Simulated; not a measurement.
# Ti2C2O6, PBE +U: a self-consistent calculation at fixed positions

Program: an electronic-structure code (development build), plane waves with its own PAW datasets. The cell is a known structure type with other elements put in, at an estimated volume. It was generated, and needn't be a real material.

## Input

Lengths are in Å, energies in eV and positions fractional. Keys for the starting density, mixing and convergence are left out.

```yaml
crystal:
  lattice:
    - [4.560956, 0.0, 0.0]
    - [-2.280478, 1.316635, 4.927673]
    - [2.280478, -3.949906, 0.0]
  atoms:
    - { symbol: Ti, position: [0.0, 0.0, 0.0], spin: 1.0 }
    - { symbol: Ti, position: [0.5, 0.5, 0.5], spin: 1.0 }
    - { symbol: C, position: [0.25, 0.75, 0.25] }
    - { symbol: C, position: [0.75, 0.25, 0.75] }
    - { symbol: O, position: [0.5274, 0.75, 0.25] }
    - { symbol: O, position: [0.25, 0.75, 0.9726] }
    - { symbol: O, position: [0.9726, 0.75, 0.5274] }
    - { symbol: O, position: [0.4726, 0.25, 0.75] }
    - { symbol: O, position: [0.75, 0.25, 0.0274] }
    - { symbol: O, position: [0.0274, 0.25, 0.4726] }
kpoints:
  mp_grid: { grid: [5, 4, 5], shift: [0.5, 0.0, 0.5] }
magnetization:
  spin_polarized: true
scf:
  occupations: { method: gaussian, width: 0.0587 }
hamiltonian:
  pseudopotentials: { kind: paw }
  xc: pbe
  hubbard:
    sites: [{ species: Ti, l: d, u_eff: 1.5 }]
    projectors: all-electron-ortho-atomic
basis:
  ecutwfc: 420
```

## Result

- Free energy: -8904.8490 eV per cell, -890.4849 eV per atom (its zero depends on the PAW datasets)
- Energy extrapolated to zero smearing: -8904.8488 eV per cell
- Valence electrons: 68
- k-points at the start of the run: 33
- Spin: collinear
- Total spin moment of the cell: about 4.0 μB

Electrons near each atom are the smooth valence density's integral over a sphere (radii in Å: Ti 1.40, C 1.06, O 0.95). The spheres may overlap, only waves up to 11 Å⁻¹ are summed, and the values aren't ionic charges. The spin moments are the program's own, from other spheres that don't overlap.

| Atom | Electrons | Spin moment, μB |
|---|---|---|
| Ti 1 | 11.51 | 1.26 |
| Ti 2 | 11.51 | 1.26 |
| C 3 | 6.25 | 0.04 |
| C 4 | 6.25 | 0.04 |
| O 5 | 6.09 | 0.00 |
| O 6 | 6.09 | 0.00 |
| O 7 | 6.09 | 0.00 |
| O 8 | 6.09 | 0.00 |
| O 9 | 6.09 | 0.00 |
| O 10 | 6.09 | 0.00 |

Long-wave Fourier components of the smooth valence density, as its integral over the cell times exp(-iG·r), in electrons:

| h k l | d, Å | Re | Im |
|---|---|---|---|
| 0 1 -1 | 3.484 | 5.35 | 0.00 |
| 1 0 1 | 3.484 | 5.35 | 0.00 |
| 1 -1 0 | 3.484 | 5.35 | 0.00 |
| 1 1 0 | 2.699 | 22.7 | 0.00 |
| 1 -2 1 | 2.699 | 22.7 | 0.00 |
| 0 1 1 | 2.699 | 22.7 | 0.00 |
| 0 2 0 | 2.464 | -13.7 | 0.00 |
| 1 0 -1 | 2.280 | 4.95 | 0.00 |
| 1 -1 2 | 2.280 | 4.95 | 0.00 |
| 2 -1 1 | 2.280 | 4.95 | 0.00 |
| 1 0 2 | 2.070 | 14.8 | 0.00 |
| 1 1 -1 | 2.070 | 14.8 | 0.00 |
| 1 -2 2 | 2.070 | -14.8 | 0.00 |
| 1 -1 -1 | 2.070 | -14.8 | 0.00 |

This state isn't known to be the ground state.
